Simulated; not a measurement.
# Fe2ClO2, PBEsol +U: a self-consistent calculation at fixed positions

Program: an electronic-structure code (development build), plane waves with its own PAW datasets. The cell is a crystal's, with a point defect. It was generated, and needn't be a real material.

## Input

Lengths are in Å, energies in eV and positions fractional. Keys for the starting density, mixing and convergence are left out.

```yaml
crystal:
  lattice:
    - [3.664658, -0.033658, 0.01413]
    - [-0.068662, 7.401773, 0.014578]
    - [0.012435, 0.006288, 3.319022]
  atoms:
    - { symbol: Fe, position: [0.983958, 0.105407, 0.485585], spin: 4.0 }
    - { symbol: Fe, position: [0.463962, 0.91352, 0.018445], spin: 4.0 }
    - { symbol: Cl, position: [0.492694, 0.706254, 0.498735] }
    - { symbol: O, position: [0.038971, 0.908799, 0.994877] }
    - { symbol: O, position: [0.499127, 0.103025, 0.480372] }
kpoints:
  mp_grid: { grid: [5, 3, 5], shift: [0.5, 0.5, 0.5] }
magnetization:
  spin_polarized: true
scf:
  occupations: { method: fermi_dirac }
hamiltonian:
  pseudopotentials: { kind: paw }
  xc: pbesol
  hubbard:
    projectors: all-electron-ortho-atomic
    sites: [{ species: Fe, l: d, u_eff: 5.49 }]
    double_counting: amf
basis:
  ecutwfc: 420
```

## Result

- Free energy: -11083.2405 eV per cell, -2216.6481 eV per atom (its zero depends on the PAW datasets)
- Energy extrapolated to zero smearing: -11083.2404 eV per cell
- Valence electrons: 51
- k-points at the start of the run: 38
- Spin: collinear
- Total spin moment of the cell: about 1.0 μB

Electrons near each atom are the smooth valence density's integral over a sphere (radii in Å: Fe 1.40, Cl 1.28, O 0.95). The spheres may overlap, only waves up to 11 Å⁻¹ are summed, and the values aren't ionic charges. The spin moments are the program's own, from other spheres that don't overlap.

| Atom | Electrons | Spin moment, μB |
|---|---|---|
| Fe 1 | 15.98 | 0.03 |
| Fe 2 | 17.02 | 0.58 |
| Cl 3 | 6.29 | 0.04 |
| O 4 | 5.88 | 0.13 |
| O 5 | 5.78 | 0.01 |

Long-wave Fourier components of the smooth valence density, as its integral over the cell times exp(-iG·r), in electrons:

| h k l | d, Å | Re | Im |
|---|---|---|---|
| 0 1 0 | 7.401 | 32.1 | 4.32 |
| 0 2 0 | 3.700 | 8.47 | -3.73 |
| 1 0 0 | 3.664 | -4.35 | -3.00 |
| 0 0 1 | 3.319 | -4.13 | -2.93 |
| 1 -1 0 | 3.308 | -2.32 | 9.28 |
| 1 1 0 | 3.260 | 3.41 | -13.7 |
| 0 1 1 | 3.033 | 1.51 | 12.2 |
| 0 1 -1 | 3.024 | 2.16 | 16.7 |
| 1 -2 0 | 2.628 | -3.07 | 9.07 |
| 1 2 0 | 2.580 | 4.67 | -11.3 |
| 0 2 1 | 2.476 | 4.46 | 26.1 |
| 1 0 1 | 2.469 | -9.72 | -3.23 |
| 0 3 0 | 2.467 | -4.82 | -0.86 |
| 0 2 -1 | 2.466 | 5.27 | 27.5 |

This state isn't known to be the ground state.
